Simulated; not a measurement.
# Ir2Au2, RPBE: a self-consistent calculation at fixed positions

Program: an electronic-structure code (development build), plane waves with its own PAW datasets. The cell is a known structure type with other elements put in, at an estimated volume. It was generated, and needn't be a real material.

## Input

Lengths are in Å, energies in eV and positions fractional. Keys for the starting density, mixing and convergence are left out.

```yaml
crystal:
  lattice:
    - [3.7305486, 0.0, 0.0]
    - [0.0, 3.7305486, 0.0]
    - [0.0, 0.0, 4.88718147]
  atoms:
    - { symbol: Ir, position: [0.5, 0.0, 0.3], spin: 1, spin_axis: [0.77435, 0.27066, 0.57195] }
    - { symbol: Ir, position: [0.0, 0.5, 0.7], spin: 1, spin_axis: [-0.4779, -0.79774, 0.36772] }
    - { symbol: Au, position: [0.0, 0.0, 0.0] }
    - { symbol: Au, position: [0.5, 0.5, 0.0] }
kpoints:
  mp_grid: { grid: [5, 5, 4], shift: [0.0, 0.0, 0.5] }
magnetization:
  noncollinear: true
  spin_orbit: false
scf:
  occupations: { method: cold, width: 0.2013 }
hamiltonian:
  pseudopotentials: { kind: paw }
  xc: rpbe
basis:
  ecutwfc: 420
```

## Result

- Free energy: -50214.3219 eV per cell, -12553.5805 eV per atom (its zero depends on the PAW datasets)
- Energy extrapolated to zero smearing: -50214.3353 eV per cell
- Valence electrons: 72
- k-points at the start of the run: 12
- Spin: spinor wavefunctions, with every site's spin moment under 0.01 μB

Electrons near each atom are the smooth valence density's integral over a sphere (radii in Å: Ir 1.40, Au 1.40). The spheres may overlap, only waves up to 11 Å⁻¹ are summed, and the values aren't ionic charges.

| Atom | Electrons |
|---|---|
| Ir 1 | 16.34 |
| Ir 2 | 16.34 |
| Au 3 | 18.81 |
| Au 4 | 18.81 |

Long-wave Fourier components of the smooth valence density, as its integral over the cell times exp(-iG·r), in electrons:

| h k l | d, Å | Re | Im |
|---|---|---|---|
| 0 0 1 | 4.887 | 22.6 | 0.00 |
| 0 1 1 | 2.965 | 0.00 | -18.7 |
| 0 1 -1 | 2.965 | 0.00 | 18.7 |
| 1 0 1 | 2.965 | 0.00 | 18.7 |
| 1 0 -1 | 2.965 | 0.00 | -18.7 |
| 1 1 0 | 2.638 | 3.27 | 0.00 |
| 1 -1 0 | 2.638 | 3.27 | 0.00 |
| 0 0 2 | 2.444 | 5.94 | 0.00 |
| 1 1 1 | 2.321 | 22.0 | 0.00 |
| 1 1 -1 | 2.321 | 22.0 | 0.00 |
| 1 -1 1 | 2.321 | 22.0 | 0.00 |
| 1 -1 -1 | 2.321 | 22.0 | 0.00 |
| 0 1 2 | 2.044 | 0.00 | 6.75 |
| 0 1 -2 | 2.044 | 0.00 | -6.75 |

This state isn't known to be the ground state.
